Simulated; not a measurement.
# Hg2Y, PBE: a self-consistent calculation at fixed positions

Program: an electronic-structure code (development build), plane waves with its own PAW datasets. The cell is a known structure type with other elements put in, at an estimated volume. It was generated, and needn't be a real material.

## Input

Lengths are in Å, energies in eV and positions fractional. Keys for the starting density, mixing and convergence are left out.

```yaml
crystal:
  lattice:
    - [2.427515, 4.204578, 0.0]
    - [-2.427515, 4.204578, 0.0]
    - [0.0, 0.0, 3.48873]
  atoms:
    - { symbol: Hg, position: [0.3333, 0.3334, 0.5] }
    - { symbol: Hg, position: [0.6666, 0.6667, 0.5] }
    - { symbol: "Y", position: [0.0, 0.0, 0.0] }
kpoints:
  mp_grid: { grid: [4, 4, 5], shift: [0.0, 0.0, 0.0] }
magnetization:
  spin_polarized: false
scf:
  occupations: { method: tetrahedron }
  lower_state_search: "off"
hamiltonian:
  pseudopotentials: { kind: paw }
  xc: pbe
basis:
  ecutwfc: 420
```

## Result

- Free energy: -31476.8215 eV per cell, -10492.2738 eV per atom (its zero depends on the PAW datasets)
- Valence electrons: 51
- k-points at the start of the run: 21
- Spin: not polarised

Electrons near each atom are the smooth valence density's integral over a sphere (radii in Å: Hg 1.40, Y 1.40). The spheres may overlap, only waves up to 11 Å⁻¹ are summed, and the values aren't ionic charges.

| Atom | Electrons |
|---|---|
| Hg 1 | 18.71 |
| Hg 2 | 18.71 |
| Y 3 | 8.79 |

Long-wave Fourier components of the smooth valence density, as its integral over the cell times exp(-iG·r), in electrons:

| h k l | d, Å | Re | Im |
|---|---|---|---|
| 0 1 0 | 4.205 | -8.40 | 0.00 |
| 1 0 0 | 4.205 | -8.40 | 0.00 |
| 1 1 0 | 4.205 | -8.40 | 0.00 |
| 0 0 1 | 3.489 | -21.9 | 0.00 |
| 0 1 1 | 2.685 | 15.8 | 0.00 |
| 0 1 -1 | 2.685 | 15.8 | 0.00 |
| 1 0 1 | 2.685 | 15.8 | 0.00 |
| 1 0 -1 | 2.685 | 15.8 | 0.00 |
| 1 1 1 | 2.685 | 15.8 | 0.00 |
| 1 1 -1 | 2.685 | 15.8 | 0.00 |
| 1 -1 0 | 2.428 | 24.1 | 0.01 |
| 1 2 0 | 2.428 | 24.1 | -0.01 |
| 2 1 0 | 2.428 | 24.1 | 0.01 |
| 0 2 0 | 2.102 | -5.15 | 0.01 |

This state isn't known to be the ground state.
